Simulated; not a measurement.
# Li2O7FP2Pt2, PBEsol: a self-consistent calculation at fixed positions

Program: an electronic-structure code (development build), plane waves with its own PAW datasets. The cell is a crystal's, with a point defect. It was generated, and needn't be a real material.

## Input

Lengths are in Å, energies in eV and positions fractional. Keys for the starting density, mixing and convergence are left out.

```yaml
crystal:
  lattice:
    - [2.665852, 4.018612, 0.00128]
    - [2.661032, -4.015435, -0.01152]
    - [0.011704, -0.009646, -6.101922]
  atoms:
    - { symbol: Li, position: [0.709492, 0.337262, 0.760608] }
    - { symbol: Li, position: [0.319428, 0.661363, 0.249545] }
    - { symbol: O, position: [0.249291, 0.752496, 0.963427] }
    - { symbol: O, position: [0.770554, 0.243143, 0.458582] }
    - { symbol: F, position: [0.756951, 0.255798, 0.041887] }
    - { symbol: O, position: [0.253279, 0.771148, 0.546804] }
    - { symbol: P, position: [0.339056, 0.629941, 0.756198] }
    - { symbol: P, position: [0.668179, 0.355683, 0.243655] }
    - { symbol: O, position: [0.685501, 0.745766, 0.762591] }
    - { symbol: O, position: [0.303638, 0.263489, 0.260454] }
    - { symbol: O, position: [0.74695, 0.69392, 0.265045] }
    - { symbol: O, position: [0.22788, 0.318381, 0.734124] }
    - { symbol: Pt, position: [0.036443, 0.018231, 0.001456] }
    - { symbol: Pt, position: [0.011811, 0.019404, 0.502251] }
kpoints:
  mp_grid: { grid: [4, 4, 3], shift: [0.0, 0.0, 0.0] }
magnetization:
  spin_polarized: false
scf:
  occupations: { method: fermi_dirac, width: 0.0958 }
  lower_state_search: "off"
hamiltonian:
  pseudopotentials: { kind: paw }
  xc: pbesol
basis:
  ecutwfc: 420
```

## Result

- Free energy: -31372.9334 eV per cell, -2240.9238 eV per atom (its zero depends on the PAW datasets)
- Energy extrapolated to zero smearing: -31372.8534 eV per cell
- Valence electrons: 101
- k-points at the start of the run: 26
- Spin: not polarised

Electrons near each atom are the smooth valence density's integral over a sphere (radii in Å: Li 1.40, O 0.95, F 0.96, P 1.39, Pt 1.40). The spheres may overlap, only waves up to 11 Å⁻¹ are summed, and the values aren't ionic charges.

| Atom | Electrons |
|---|---|
| Li 1 | 3.63 |
| Li 2 | 3.96 |
| O 3 | 6.00 |
| O 4 | 5.95 |
| F 5 | 6.99 |
| O 6 | 5.92 |
| P 7 | 10.64 |
| P 8 | 10.06 |
| O 9 | 5.91 |
| O 10 | 5.87 |
| O 11 | 5.91 |
| O 12 | 6.16 |
| Pt 13 | 17.45 |
| Pt 14 | 17.66 |

Long-wave Fourier components of the smooth valence density, as its integral over the cell times exp(-iG·r), in electrons:

| h k l | d, Å | Re | Im |
|---|---|---|---|
| 0 0 1 | 6.102 | 0.43 | -0.13 |
| 1 0 0 | 4.442 | 20.9 | -3.44 |
| 0 1 0 | 4.437 | 18.0 | -3.95 |
| 1 -1 0 | 4.017 | 20.3 | 1.49 |
| 0 1 1 | 3.597 | -6.51 | 0.08 |
| 1 0 1 | 3.594 | 5.10 | 0.14 |
| 1 0 -1 | 3.589 | -6.42 | -0.93 |
| 0 1 -1 | 3.580 | 5.19 | -0.10 |
| 1 -1 -1 | 3.360 | 5.53 | -1.73 |
| 1 -1 1 | 3.350 | -9.06 | -2.65 |
| 0 0 2 | 3.051 | 13.9 | 0.01 |
| 1 1 0 | 2.663 | 26.3 | -7.14 |
| 0 1 2 | 2.520 | 23.5 | -3.69 |
| 1 0 2 | 2.517 | 21.3 | -2.85 |

This state isn't known to be the ground state.
